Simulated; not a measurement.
# SnHf, PBE: a self-consistent calculation at fixed positions

Program: an electronic-structure code (development build), plane waves with its own PAW datasets. The system is an isolated atom, molecule or cluster in a periodic box.

## Input

Lengths are in Å, energies in eV and positions fractional. Keys for the starting density, mixing and convergence are left out.

```yaml
crystal:
  lattice:
    - [10.10472, 0.0, 0.0]
    - [0.0, 7.675575, 0.0]
    - [0.0, 0.0, 12.723027]
  atoms:
    - { symbol: Sn, position: [0.171466, 0.034776, 0.338298] }
    - { symbol: Hf, position: [0.260489, 0.84245, 0.05522] }
kpoints:
  mp_grid: { grid: [1, 1, 1], shift: [0.0, 0.0, 0.0] }
magnetization:
  spin_polarized: false
scf:
  occupations: { method: fermi_dirac }
  lower_state_search: "off"
hamiltonian:
  pseudopotentials: { kind: paw }
  xc: pbe
basis:
  ecutwfc: 420
```

## Result

- Free energy: -21736.4738 eV per cell, -10868.2369 eV per atom (its zero depends on the PAW datasets)
- Energy extrapolated to zero smearing: -21736.2057 eV per cell
- Valence electrons: 40
- k-points at the start of the run: 1
- Spin: not polarised

Electrons near each atom are the smooth valence density's integral over a sphere (radii in Å: Sn 1.40, Hf 1.40). The spheres may overlap, only waves up to 11 Å⁻¹ are summed, and the values aren't ionic charges.

| Atom | Electrons |
|---|---|
| Sn 1 | 11.96 |
| Hf 2 | 23.58 |

Long-wave Fourier components of the smooth valence density, as its integral over the cell times exp(-iG·r), in electrons:

| h k l | d, Å | Re | Im |
|---|---|---|---|
| 0 0 1 | 12.723 | 16.5 | -20.1 |
| 1 0 0 | 10.105 | 4.64 | -36.3 |
| 1 0 1 | 7.913 | -22.4 | -21.2 |
| 1 0 -1 | 7.913 | 13.1 | -12.1 |
| 0 1 0 | 7.676 | 25.5 | 17.2 |
| 0 1 1 | 6.572 | 10.2 | 5.14 |
| 0 1 -1 | 6.572 | 1.35 | 34.2 |
| 0 0 2 | 6.362 | 12.3 | -4.16 |
| 1 1 0 | 6.112 | 21.5 | -25.4 |
| 1 -1 0 | 6.112 | -12.1 | -20.4 |
| 1 1 1 | 5.509 | 1.04 | -15.6 |
| 1 1 -1 | 5.509 | 29.2 | 1.96 |
| 1 -1 1 | 5.509 | -33.5 | -5.56 |
| 1 -1 -1 | 5.509 | -11.0 | -6.10 |

This state isn't known to be the ground state.
